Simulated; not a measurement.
# YbKS2, a composed functional: a self-consistent calculation at fixed positions

Program: an electronic-structure code (development build), plane waves with its own PAW datasets. The cell is a known structure type with other elements put in, at an estimated volume. It was generated, and needn't be a real material.

## Input

Lengths are in Å, energies in eV and positions fractional. Keys for the starting density, mixing and convergence are left out.

```yaml
crystal:
  lattice:
    - [3.99293, 0.0, 0.0]
    - [-1.996465, 3.457985, 0.0]
    - [-1.996465, 1.152662, 7.37143]
  atoms:
    - { symbol: Yb, position: [0.5, 0.5, 0.5] }
    - { symbol: K, position: [0.0, 0.0, 0.0] }
    - { symbol: S, position: [0.23369, 0.76631, 0.70107] }
    - { symbol: S, position: [0.76631, 0.23369, 0.29893] }
kpoints:
  mp_grid: { grid: [5, 5, 3], shift: [0.0, 0.0, 0.0] }
magnetization:
  spin_polarized: false
scf:
  occupations: { method: cold, width: 0.0173 }
  lower_state_search: standard
hamiltonian:
  pseudopotentials: { kind: paw }
  xc: { exchange: r2scan, correlation: pbe }
basis:
  ecutwfc: 500
```

## Result

- Free energy: -17165.6639 eV per cell, -4291.4160 eV per atom (its zero depends on the PAW datasets)
- Energy extrapolated to zero smearing: -17165.6639 eV per cell
- Valence electrons: 45
- k-points at the start of the run: 24
- Spin: not polarised

Electrons near each atom are the smooth valence density's integral over a sphere (radii in Å: Yb 1.40, K 1.40, S 1.32). The spheres may overlap, only waves up to 11 Å⁻¹ are summed, and the values aren't ionic charges.

| Atom | Electrons |
|---|---|
| Yb 1 | 21.93 |
| K 2 | 7.86 |
| S 3 | 5.40 |
| S 4 | 5.40 |

Long-wave Fourier components of the smooth valence density, as its integral over the cell times exp(-iG·r), in electrons:

| h k l | d, Å | Re | Im |
|---|---|---|---|
| 0 0 1 | 7.371 | -17.4 | 0.00 |
| 0 0 2 | 3.686 | 18.1 | 0.00 |
| 0 1 0 | 3.417 | -11.2 | 0.00 |
| 1 -1 -1 | 3.417 | -11.2 | 0.00 |
| 1 0 0 | 3.417 | -11.2 | 0.00 |
| 0 1 1 | 3.300 | 16.6 | 0.00 |
| 1 0 -1 | 3.300 | 16.6 | 0.00 |
| 1 -1 0 | 3.300 | 16.6 | 0.00 |
| 0 1 -1 | 2.932 | 25.8 | 0.00 |
| 1 0 1 | 2.932 | 25.8 | 0.00 |
| 1 -1 -2 | 2.932 | 25.8 | 0.00 |
| 0 1 2 | 2.724 | -8.63 | 0.00 |
| 1 0 -2 | 2.724 | -8.63 | 0.00 |
| 1 -1 1 | 2.724 | -8.63 | 0.00 |

This state isn't known to be the ground state.
